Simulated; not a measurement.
# Cr4Sc4O8, PBE +U: a self-consistent calculation at fixed positions

Program: an electronic-structure code (development build), plane waves with its own PAW datasets. The cell is a known structure type with other elements put in, at an estimated volume. It was generated, and needn't be a real material.

## Input

Lengths are in Å, energies in eV and positions fractional. Keys for the starting density, mixing and convergence are left out.

```yaml
crystal:
  lattice:
    - [0.0, 5.51636721, 0.0]
    - [-1.59244117, 2.7581836, 11.29521912]
    - [1.59244117, 2.7581836, 11.29521912]
  atoms:
    - { symbol: Cr, position: [0.20835, 0.12505, 0.12495], spin: 3.0 }
    - { symbol: Cr, position: [0.70835, 0.62505, 0.62495], spin: 3.0 }
    - { symbol: Cr, position: [0.29165, 0.37505, 0.37495], spin: -3.0 }
    - { symbol: Cr, position: [0.79165, 0.87505, 0.87495], spin: -3.0 }
    - { symbol: Sc, position: [0.0, 0.0, 0.0] }
    - { symbol: Sc, position: [0.5, 0.5, 0.5] }
    - { symbol: Sc, position: [0.25, 0.75, 0.75] }
    - { symbol: Sc, position: [0.75, 0.25, 0.25] }
    - { symbol: O, position: [0.288625, 0.044775, 0.044675] }
    - { symbol: O, position: [0.788625, 0.544775, 0.544675] }
    - { symbol: O, position: [0.371925, 0.294775, 0.294675] }
    - { symbol: O, position: [0.871925, 0.794775, 0.794675] }
    - { symbol: O, position: [0.128075, 0.205325, 0.205225] }
    - { symbol: O, position: [0.628075, 0.705325, 0.705225] }
    - { symbol: O, position: [0.211425, 0.455275, 0.455275] }
    - { symbol: O, position: [0.711425, 0.955275, 0.955275] }
kpoints:
  mp_grid: { grid: [4, 6, 6], shift: [0.0, 0.0, 0.0] }
magnetization:
  spin_polarized: true
scf:
  occupations: { method: fermi_dirac, width: 0.0197 }
hamiltonian:
  pseudopotentials: { kind: paw }
  xc: pbe
  hubbard:
    projectors: all-electron-ortho-atomic
    sites: [{ species: Cr, l: d, u_eff: 4.62 }]
basis:
  ecutwfc: 420
```

## Result

- Free energy: -26603.3154 eV per cell, -1662.7072 eV per atom (its zero depends on the PAW datasets)
- Energy extrapolated to zero smearing: -26603.3149 eV per cell
- Valence electrons: 148
- k-points at the start of the run: 76 (the crystal's symmetry wasn't imposed)
- Spin: collinear
- Total spin moment of the cell: about 0.0 μB

Electrons near each atom are the smooth valence density's integral over a sphere (radii in Å: Cr 1.40, Sc 1.40, O 0.95). The spheres may overlap, only waves up to 11 Å⁻¹ are summed, and the values aren't ionic charges. The spin moments are the program's own, from other spheres that don't overlap.

| Atom | Electrons | Spin moment, μB |
|---|---|---|
| Cr 1 | 13.91 | -2.81 |
| Cr 2 | 13.91 | 2.81 |
| Cr 3 | 13.91 | 2.81 |
| Cr 4 | 13.91 | -2.81 |
| Sc 5 | 10.16 | 0.01 |
| Sc 6 | 10.16 | -0.01 |
| Sc 7 | 10.16 | 0.00 |
| Sc 8 | 10.16 | 0.00 |
| O 9 | 5.85 | 0.01 |
| O 10 | 5.85 | -0.01 |
| O 11 | 5.85 | -0.01 |
| O 12 | 5.85 | 0.01 |
| O 13 | 5.85 | 0.01 |
| O 14 | 5.85 | -0.01 |
| O 15 | 5.85 | -0.01 |
| O 16 | 5.85 | 0.01 |

Long-wave Fourier components of the smooth valence density, as its integral over the cell times exp(-iG·r), in electrons:

| h k l | d, Å | Re | Im |
|---|---|---|---|
| 0 2 2 | 5.648 | 6.49 | 0.00 |
| 0 4 4 | 2.824 | 38.6 | 0.00 |
| 1 0 1 | 2.758 | -11.5 | -0.01 |
| 1 1 0 | 2.758 | -11.5 | 0.01 |
| 2 1 1 | 2.758 | -11.4 | 0.00 |
| 1 0 -1 | 2.679 | 45.6 | -0.01 |
| 1 -1 0 | 2.679 | 45.6 | 0.01 |
| 1 1 2 | 2.679 | -45.6 | -0.01 |
| 1 2 1 | 2.679 | -45.6 | 0.01 |
| 2 0 0 | 2.679 | -45.5 | 0.00 |
| 2 2 2 | 2.679 | 45.5 | 0.00 |
| 1 -1 -2 | 2.478 | 30.7 | 0.00 |
| 1 -2 -1 | 2.478 | 30.8 | 0.00 |
| 1 2 3 | 2.478 | 30.7 | 0.01 |

This state isn't known to be the ground state.
